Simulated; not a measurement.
# Fe2V2O8, PBE +U: a self-consistent calculation at fixed positions

Program: an electronic-structure code (development build), plane waves with its own PAW datasets. The cell matches entry 1544379 of the Crystallography Open Database, at 1.016 times its volume per atom.

## Input

Lengths are in Å, energies in eV and positions fractional. Keys for the starting density, mixing and convergence are left out.

```yaml
crystal:
  lattice:
    - [2.82932352, 4.15842796, 0.0]
    - [2.82932352, -4.15842796, 0.0]
    - [0.0, 0.0, -6.14464484]
  atoms:
    - { symbol: Fe, position: [0.0, 0.0, 0.0], spin: 4.0 }
    - { symbol: Fe, position: [0.0, 0.0, 0.5], spin: -4.0 }
    - { symbol: V, position: [0.3599, 0.6401, 0.75], spin: 2.0 }
    - { symbol: V, position: [0.6401, 0.3599, 0.25], spin: -2.0 }
    - { symbol: O, position: [0.2413, 0.7587, 0.9676], spin: 0.0 }
    - { symbol: O, position: [0.7587, 0.2413, 0.4676], spin: 0.0 }
    - { symbol: O, position: [0.7587, 0.2413, 0.0324], spin: 0.0 }
    - { symbol: O, position: [0.2413, 0.7587, 0.5324], spin: 0.0 }
    - { symbol: O, position: [0.2154, 0.2552, 0.75], spin: 0.0 }
    - { symbol: O, position: [0.7846, 0.7448, 0.25], spin: 0.0 }
    - { symbol: O, position: [0.2552, 0.2154, 0.25], spin: 0.0 }
    - { symbol: O, position: [0.7448, 0.7846, 0.75], spin: 0.0 }
kpoints:
  mp_grid: { grid: [4, 4, 3], shift: [0.5, 0.5, 0.0] }
magnetization:
  spin_polarized: true
scf:
  occupations: { method: gaussian, width: 0.0195 }
hamiltonian:
  pseudopotentials: { kind: paw }
  xc: pbe
  hubbard:
    projectors: all-electron-ortho-atomic
    sites: [{ species: V, l: d, u_eff: 2.33 }]
basis:
  ecutwfc: 420
```

## Result

- Free energy: -19322.6631 eV per cell, -1610.2219 eV per atom (its zero depends on the PAW datasets)
- Energy extrapolated to zero smearing: -19322.6631 eV per cell
- Valence electrons: 106
- k-points at the start of the run: 16
- Spin: collinear
- Total spin moment of the cell: about 0.0 μB

Electrons near each atom are the smooth valence density's integral over a sphere (radii in Å: Fe 1.40, V 1.40, O 0.95). The spheres may overlap, only waves up to 11 Å⁻¹ are summed, and the values aren't ionic charges. The spin moments are the program's own, from other spheres that don't overlap.

| Atom | Electrons | Spin moment, μB |
|---|---|---|
| Fe 1 | 15.66 | 3.72 |
| Fe 2 | 15.66 | -3.72 |
| V 3 | 14.57 | 0.00 |
| V 4 | 14.57 | 0.00 |
| O 5 | 5.72 | 0.07 |
| O 6 | 5.72 | -0.07 |
| O 7 | 5.72 | 0.07 |
| O 8 | 5.72 | -0.07 |
| O 9 | 5.72 | 0.00 |
| O 10 | 5.72 | 0.00 |
| O 11 | 5.72 | 0.00 |
| O 12 | 5.72 | 0.00 |

Long-wave Fourier components of the smooth valence density, as its integral over the cell times exp(-iG·r), in electrons:

| h k l | d, Å | Re | Im |
|---|---|---|---|
| 1 0 0 | 4.678 | 16.8 | 0.00 |
| 0 1 0 | 4.678 | 16.8 | 0.00 |
| 1 -1 0 | 4.158 | 21.4 | 0.00 |
| 1 0 1 | 3.722 | 18.1 | 0.00 |
| 1 0 -1 | 3.722 | -18.1 | 0.00 |
| 0 1 1 | 3.722 | -18.1 | 0.00 |
| 0 1 -1 | 3.722 | 18.1 | 0.00 |
| 1 -1 1 | 3.444 | -21.7 | 0.00 |
| 1 -1 -1 | 3.444 | 21.7 | 0.00 |
| 0 0 2 | 3.072 | 4.35 | 0.00 |
| 1 1 0 | 2.829 | 37.3 | 0.00 |
| 0 1 2 | 2.568 | 29.0 | 0.00 |
| 0 1 -2 | 2.568 | 29.0 | 0.00 |
| 1 0 2 | 2.568 | 29.0 | 0.00 |

This state isn't known to be the ground state.
